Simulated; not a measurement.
# Yb2Ni2Al4, PBE: a self-consistent calculation at fixed positions

Program: an electronic-structure code (development build), plane waves with its own PAW datasets. The cell matches entry 8104529 of the Crystallography Open Database, at 1.007 times its volume per atom.

## Input

Lengths are in Å, energies in eV and positions fractional. Keys for the starting density, mixing and convergence are left out.

```yaml
crystal:
  lattice:
    - [2.02468666, 4.95572653, 0.0]
    - [2.02468666, -4.95572653, 0.0]
    - [0.0, 0.0, -6.83949396]
  atoms:
    - { symbol: Yb, position: [0.4359, 0.5641, 0.75], spin: 1.0 }
    - { symbol: Yb, position: [0.5641, 0.4359, 0.25], spin: 1.0 }
    - { symbol: Ni, position: [0.7144, 0.2856, 0.75], spin: 2.0 }
    - { symbol: Ni, position: [0.2856, 0.7144, 0.25], spin: 2.0 }
    - { symbol: Al, position: [0.151, 0.849, 0.946], spin: 0.0 }
    - { symbol: Al, position: [0.849, 0.151, 0.446], spin: 0.0 }
    - { symbol: Al, position: [0.849, 0.151, 0.054], spin: 0.0 }
    - { symbol: Al, position: [0.151, 0.849, 0.554], spin: 0.0 }
kpoints:
  mp_grid: { grid: [5, 5, 3], shift: [0.0, 0.0, 0.0] }
magnetization:
  spin_polarized: true
scf:
  occupations: { method: fermi_dirac, width: 0.0374 }
hamiltonian:
  pseudopotentials: { kind: paw }
  xc: pbe
basis:
  ecutwfc: 420
```

## Result

- Free energy: -41423.7881 eV per cell, -5177.9735 eV per atom (its zero depends on the PAW datasets)
- Energy extrapolated to zero smearing: -41423.7726 eV per cell
- Valence electrons: 96
- k-points at the start of the run: 18
- Spin: collinear, with every site's spin moment under 0.01 μB

Electrons near each atom are the smooth valence density's integral over a sphere (radii in Å: Yb 1.40, Ni 1.38, Al 1.40). The spheres may overlap, only waves up to 11 Å⁻¹ are summed, and the values aren't ionic charges.

| Atom | Electrons |
|---|---|
| Yb 1 | 22.16 |
| Yb 2 | 22.16 |
| Ni 3 | 17.90 |
| Ni 4 | 17.90 |
| Al 5 | 2.27 |
| Al 6 | 2.27 |
| Al 7 | 2.27 |
| Al 8 | 2.27 |

Long-wave Fourier components of the smooth valence density, as its integral over the cell times exp(-iG·r), in electrons:

| h k l | d, Å | Re | Im |
|---|---|---|---|
| 1 -1 0 | 4.956 | -3.07 | 0.00 |
| 1 -1 1 | 4.013 | -12.6 | 0.00 |
| 1 -1 -1 | 4.013 | 12.6 | 0.00 |
| 0 1 0 | 3.749 | -38.1 | 0.00 |
| 1 0 0 | 3.749 | -38.1 | 0.00 |
| 0 0 2 | 3.420 | -61.7 | 0.00 |
| 0 1 1 | 3.287 | 13.4 | 0.00 |
| 0 1 -1 | 3.287 | -13.4 | 0.00 |
| 1 0 1 | 3.287 | -13.4 | 0.00 |
| 1 0 -1 | 3.287 | 13.4 | 0.00 |
| 1 -1 2 | 2.815 | 1.55 | 0.00 |
| 1 -1 -2 | 2.815 | 1.55 | 0.00 |
| 1 -2 0 | 2.560 | 4.32 | 0.00 |
| 2 -1 0 | 2.560 | 4.32 | 0.00 |

This state isn't known to be the ground state.
